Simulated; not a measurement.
# NTl2Cl6, PBE0: a self-consistent calculation at fixed positions

Program: an electronic-structure code (development build), plane waves with its own PAW datasets. The cell is a known structure type with other elements put in, at an estimated volume. It was generated, and needn't be a real material.

## Input

Lengths are in Å, energies in eV and positions fractional. Keys for the starting density, mixing and convergence are left out.

```yaml
crystal:
  lattice:
    - [0.0, 4.847943, 4.847943]
    - [4.847943, 0.0, 4.847943]
    - [4.847943, 4.847943, 0.0]
  atoms:
    - { symbol: "N", position: [0.0, 0.0, 0.0] }
    - { symbol: Tl, position: [0.25, 0.25, 0.25] }
    - { symbol: Tl, position: [0.75, 0.75, 0.75] }
    - { symbol: Cl, position: [0.765, 0.235, 0.235] }
    - { symbol: Cl, position: [0.235, 0.765, 0.235] }
    - { symbol: Cl, position: [0.235, 0.765, 0.765] }
    - { symbol: Cl, position: [0.765, 0.235, 0.765] }
    - { symbol: Cl, position: [0.235, 0.235, 0.765] }
    - { symbol: Cl, position: [0.765, 0.765, 0.235] }
kpoints:
  mp_grid: { grid: [2, 2, 2], shift: [0, 0, 0] }
magnetization:
  spin_polarized: false
scf:
  occupations: { method: fermi_dirac }
hamiltonian:
  pseudopotentials: { kind: paw }
  xc: pbe0
basis:
  ecutwfc: 420
```

## Result

The hybrid ran on the mesh above. Its free energy and density were then corrected to a 3×3×3 mesh, by adding the change that a PBE run showed between the two meshes.

- Free energy: -29752.2646 eV per cell, -3305.8072 eV per atom (its zero depends on the PAW datasets)
- Valence electrons: 73
- k-points at the start of the run: 3
- Spin: not polarised

Electrons near each atom are the smooth valence density's integral over a sphere (radii in Å: N 1.02, Tl 1.40, Cl 1.28). The spheres may overlap, only waves up to 11 Å⁻¹ are summed, and the values aren't ionic charges.

| Atom | Electrons |
|---|---|
| N 1 | 4.10 |
| Tl 2 | 11.01 |
| Tl 3 | 11.01 |
| Cl 4 | 6.06 |
| Cl 5 | 6.06 |
| Cl 6 | 6.06 |
| Cl 7 | 6.06 |
| Cl 8 | 6.06 |
| Cl 9 | 6.06 |

Long-wave Fourier components of the smooth valence density, as its integral over the cell times exp(-iG·r), in electrons:

| h k l | d, Å | Re | Im |
|---|---|---|---|
| 0 1 0 | 5.598 | 7.51 | 0.00 |
| 1 0 0 | 5.598 | 7.51 | 0.00 |
| 1 1 1 | 5.598 | 7.51 | 0.00 |
| 0 0 1 | 5.598 | 7.51 | 0.00 |
| 0 1 1 | 4.848 | -4.60 | 0.00 |
| 1 0 1 | 4.848 | -4.60 | 0.00 |
| 1 1 0 | 4.848 | -4.60 | 0.00 |
| 1 2 1 | 3.428 | 10.9 | 0.00 |
| 1 -1 0 | 3.428 | 10.9 | 0.00 |
| 2 1 1 | 3.428 | 10.9 | 0.00 |
| 0 1 -1 | 3.428 | 10.9 | 0.00 |
| 1 0 -1 | 3.428 | 10.9 | 0.00 |
| 1 1 2 | 3.428 | 10.9 | 0.00 |
| 0 2 1 | 2.923 | 2.35 | 0.00 |

This state isn't known to be the ground state.
